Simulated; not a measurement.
# Hg2Bi4S8, BLYP: a self-consistent calculation at fixed positions

Program: an electronic-structure code (development build), plane waves with its own PAW datasets. The cell is disordered. It was generated, and needn't be a real material.

## Input

Lengths are in Å, energies in eV and positions fractional. Keys for the starting density, mixing and convergence are left out.

```yaml
crystal:
  lattice:
    - [5.721239, 0.13724, -0.716616]
    - [-1.140956, 7.953225, 0.371507]
    - [-1.217453, 0.770574, 7.695267]
  atoms:
    - { symbol: Hg, position: [0.646418, 0.720397, 0.371576] }
    - { symbol: Hg, position: [0.891805, 0.387912, 0.463286] }
    - { symbol: Bi, position: [0.309969, 0.652651, 0.639548] }
    - { symbol: Bi, position: [0.0392, 0.009406, 0.522208] }
    - { symbol: Bi, position: [0.236184, 0.258371, 0.836689] }
    - { symbol: Bi, position: [0.190574, 0.510926, 0.113147] }
    - { symbol: S, position: [0.861829, 0.672015, 0.75308] }
    - { symbol: S, position: [0.406718, 0.347721, 0.503724] }
    - { symbol: S, position: [0.693827, 0.345377, 0.096686] }
    - { symbol: S, position: [0.918014, 0.952758, 0.911692] }
    - { symbol: S, position: [0.647498, 0.680139, 0.015248] }
    - { symbol: S, position: [0.567535, 0.998871, 0.605503] }
    - { symbol: S, position: [0.145124, 0.825511, 0.248611] }
    - { symbol: S, position: [0.302487, 0.152099, 0.241654] }
kpoints:
  mp_grid: { grid: [3, 3, 3], shift: [0.5, 0.5, 0.0] }
magnetization:
  spin_polarized: false
scf:
  occupations: { method: gaussian, width: 0.0118 }
  lower_state_search: "off"
hamiltonian:
  pseudopotentials: { kind: paw }
  xc: blyp
basis:
  ecutwfc: 420
```

## Result

- Free energy: -84629.0805 eV per cell, -6044.9343 eV per atom (its zero depends on the PAW datasets)
- Energy extrapolated to zero smearing: -84629.0799 eV per cell
- Valence electrons: 148
- k-points at the start of the run: 14
- Spin: not polarised

Electrons near each atom are the smooth valence density's integral over a sphere (radii in Å: Hg 1.40, Bi 1.40, S 1.32). The spheres may overlap, only waves up to 11 Å⁻¹ are summed, and the values aren't ionic charges.

| Atom | Electrons |
|---|---|
| Hg 1 | 18.54 |
| Hg 2 | 18.55 |
| Bi 3 | 12.67 |
| Bi 4 | 12.67 |
| Bi 5 | 12.71 |
| Bi 6 | 12.62 |
| S 7 | 5.13 |
| S 8 | 5.15 |
| S 9 | 5.08 |
| S 10 | 5.01 |
| S 11 | 5.06 |
| S 12 | 5.11 |
| S 13 | 5.11 |
| S 14 | 5.07 |

Long-wave Fourier components of the smooth valence density, as its integral over the cell times exp(-iG·r), in electrons:

| h k l | d, Å | Re | Im |
|---|---|---|---|
| 0 1 0 | 7.907 | -20.8 | 6.61 |
| 0 0 1 | 7.458 | -30.2 | -5.40 |
| 0 1 1 | 5.840 | 3.51 | 2.65 |
| 1 0 0 | 5.528 | 11.3 | -7.40 |
| 1 0 -1 | 5.122 | -16.7 | -17.1 |
| 0 1 -1 | 5.088 | -9.46 | -14.4 |
| 1 -1 0 | 4.716 | 17.5 | 13.7 |
| 1 -1 -1 | 4.677 | 8.83 | -6.55 |
| 1 1 0 | 4.366 | -9.51 | -13.6 |
| 1 1 -1 | 3.999 | 3.19 | 20.3 |
| 1 0 1 | 3.975 | 8.05 | -10.6 |
| 0 2 0 | 3.953 | -8.81 | 1.19 |
| 0 0 2 | 3.729 | 16.9 | 3.25 |
| 0 2 1 | 3.710 | 7.21 | -6.11 |

This state isn't known to be the ground state.
